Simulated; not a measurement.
# Mo2InO7RbS, a composed functional: a self-consistent calculation at fixed positions

Program: an electronic-structure code (development build), plane waves with its own PAW datasets. The cell is a crystal's, with a point defect. It was generated, and needn't be a real material.

## Input

Lengths are in Å, energies in eV and positions fractional. Keys for the starting density, mixing and convergence are left out.

```yaml
crystal:
  lattice:
    - [6.054032, 0.020216, -0.011323]
    - [-3.009509, 5.233567, 0.055464]
    - [-0.014838, 0.075361, 7.896792]
  atoms:
    - { symbol: Mo, position: [0.328238, 0.669882, 0.23603] }
    - { symbol: Mo, position: [0.671418, 0.327754, 0.760258] }
    - { symbol: In, position: [0.000829, 0.996921, 0.001514] }
    - { symbol: O, position: [0.333947, 0.652723, 0.497867] }
    - { symbol: O, position: [0.674714, 0.339872, 0.507366] }
    - { symbol: Rb, position: [0.983054, 0.980704, 0.494988] }
    - { symbol: S, position: [0.153837, 0.302697, 0.175091] }
    - { symbol: O, position: [0.709261, 0.858926, 0.171768] }
    - { symbol: O, position: [0.146103, 0.850316, 0.166326] }
    - { symbol: O, position: [0.302525, 0.131778, 0.825958] }
    - { symbol: O, position: [0.853082, 0.691462, 0.831108] }
    - { symbol: O, position: [0.85065, 0.158851, 0.834681] }
kpoints:
  mp_grid: { grid: [4, 4, 3], shift: [0.0, 0.5, 0.5] }
magnetization:
  spin_polarized: false
scf:
  occupations: { method: methfessel_paxton, width: 0.0101 }
  lower_state_search: "off"
hamiltonian:
  pseudopotentials: { kind: paw }
  xc: { exchange: r2scan, correlation: pbesol }
total_charge: -2
basis:
  ecutwfc: 500
```

## Result

- Free energy: -23739.1141 eV per cell, -1978.2595 eV per atom (its zero depends on the PAW datasets)
- Energy extrapolated to zero smearing: -23739.1141 eV per cell
- Valence electrons: 100
- k-points at the start of the run: 24
- Spin: not polarised

Electrons near each atom are the smooth valence density's integral over a sphere (radii in Å: Mo 1.40, In 1.40, O 0.95, Rb 1.40, S 1.32). The spheres may overlap, only waves up to 11 Å⁻¹ are summed, and the values aren't ionic charges.

| Atom | Electrons |
|---|---|
| Mo 1 | 13.07 |
| Mo 2 | 12.83 |
| In 3 | 12.23 |
| O 4 | 5.52 |
| O 5 | 5.55 |
| Rb 6 | 7.50 |
| S 7 | 6.15 |
| O 8 | 5.70 |
| O 9 | 5.76 |
| O 10 | 5.68 |
| O 11 | 5.69 |
| O 12 | 5.74 |

Long-wave Fourier components of the smooth valence density, as its integral over the cell times exp(-iG·r), in electrons:

| h k l | d, Å | Re | Im |
|---|---|---|---|
| 0 0 1 | 7.896 | 10.6 | 0.12 |
| 1 0 0 | 5.258 | 10.8 | 1.46 |
| 0 1 0 | 5.243 | 10.3 | 1.73 |
| 1 -1 0 | 5.228 | 7.90 | -1.43 |
| 0 1 1 | 4.407 | 38.6 | -0.14 |
| 1 0 1 | 4.389 | -10.4 | -0.40 |
| 1 -1 -1 | 4.385 | -12.0 | -0.02 |
| 1 0 -1 | 4.364 | 35.5 | -0.25 |
| 1 -1 1 | 4.333 | 34.3 | -2.12 |
| 0 1 -1 | 4.330 | -11.0 | 1.15 |
| 0 0 2 | 3.948 | -9.64 | 0.60 |
| 0 1 2 | 3.183 | 18.2 | -0.28 |
| 1 -1 -2 | 3.170 | 7.19 | 0.58 |
| 1 0 2 | 3.167 | 5.48 | 1.25 |

This state isn't known to be the ground state.
